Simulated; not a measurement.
# Pb2Si2Os2, LDA with spin-orbit coupling: a self-consistent calculation at fixed positions

Program: an electronic-structure code (development build), plane waves with its own PAW datasets. The cell is a known structure type with other elements put in, at an estimated volume. It was generated, and needn't be a real material.

## Input

Lengths are in Å, energies in eV and positions fractional. Keys for the starting density, mixing and convergence are left out.

```yaml
crystal:
  lattice:
    - [4.123092, 0.0, 0.0]
    - [0.0, 4.123092, 0.0]
    - [0.0, 0.0, 6.883056]
  atoms:
    - { symbol: Pb, position: [0.25, 0.25, 0.679] }
    - { symbol: Pb, position: [0.75, 0.75, 0.321] }
    - { symbol: Si, position: [0.25, 0.25, 0.175] }
    - { symbol: Si, position: [0.75, 0.75, 0.825] }
    - { symbol: Os, position: [0.75, 0.25, 0.0] }
    - { symbol: Os, position: [0.25, 0.75, 0.0] }
kpoints:
  mp_grid: { grid: [5, 5, 3], shift: [0.0, 0.0, 0.5] }
magnetization:
  noncollinear: true
  spin_orbit: true
scf:
  occupations: { method: fermi_dirac, width: 0.1408 }
hamiltonian:
  pseudopotentials: { kind: paw_fr }
  xc: lda
basis:
  ecutwfc: 420
```

## Result

- Free energy: -46788.1970 eV per cell, -7798.0328 eV per atom (its zero depends on the PAW datasets)
- Energy extrapolated to zero smearing: -46788.1046 eV per cell
- Valence electrons: 68
- k-points at the start of the run: 12
- Spin: spinor wavefunctions, with every site's spin moment under 0.01 μB

Electrons near each atom are the smooth valence density's integral over a sphere (radii in Å: Pb 1.40, Si 1.40, Os 1.40). The spheres may overlap, only waves up to 11 Å⁻¹ are summed, and the values aren't ionic charges.

| Atom | Electrons |
|---|---|
| Pb 1 | 12.08 |
| Pb 2 | 12.08 |
| Si 3 | 3.97 |
| Si 4 | 3.97 |
| Os 5 | 15.24 |
| Os 6 | 15.24 |

Long-wave Fourier components of the smooth valence density, as its integral over the cell times exp(-iG·r), in electrons:

| h k l | d, Å | Re | Im |
|---|---|---|---|
| 0 0 1 | 6.883 | 20.9 | 0.00 |
| 0 1 1 | 3.537 | 12.9 | 0.00 |
| 0 1 -1 | 3.537 | -12.9 | 0.00 |
| 1 0 1 | 3.537 | 12.9 | 0.00 |
| 1 0 -1 | 3.537 | -12.9 | 0.00 |
| 0 0 2 | 3.442 | 8.34 | 0.00 |
| 1 1 0 | 2.916 | 1.24 | 0.00 |
| 1 -1 0 | 2.916 | -1.24 | 0.00 |
| 1 1 1 | 2.685 | 21.1 | 0.00 |
| 1 1 -1 | 2.685 | 21.1 | 0.00 |
| 1 -1 1 | 2.685 | -21.1 | 0.00 |
| 1 -1 -1 | 2.685 | -21.1 | 0.00 |
| 0 1 2 | 2.642 | -11.4 | 0.00 |
| 0 1 -2 | 2.642 | 11.4 | 0.00 |

This state isn't known to be the ground state.
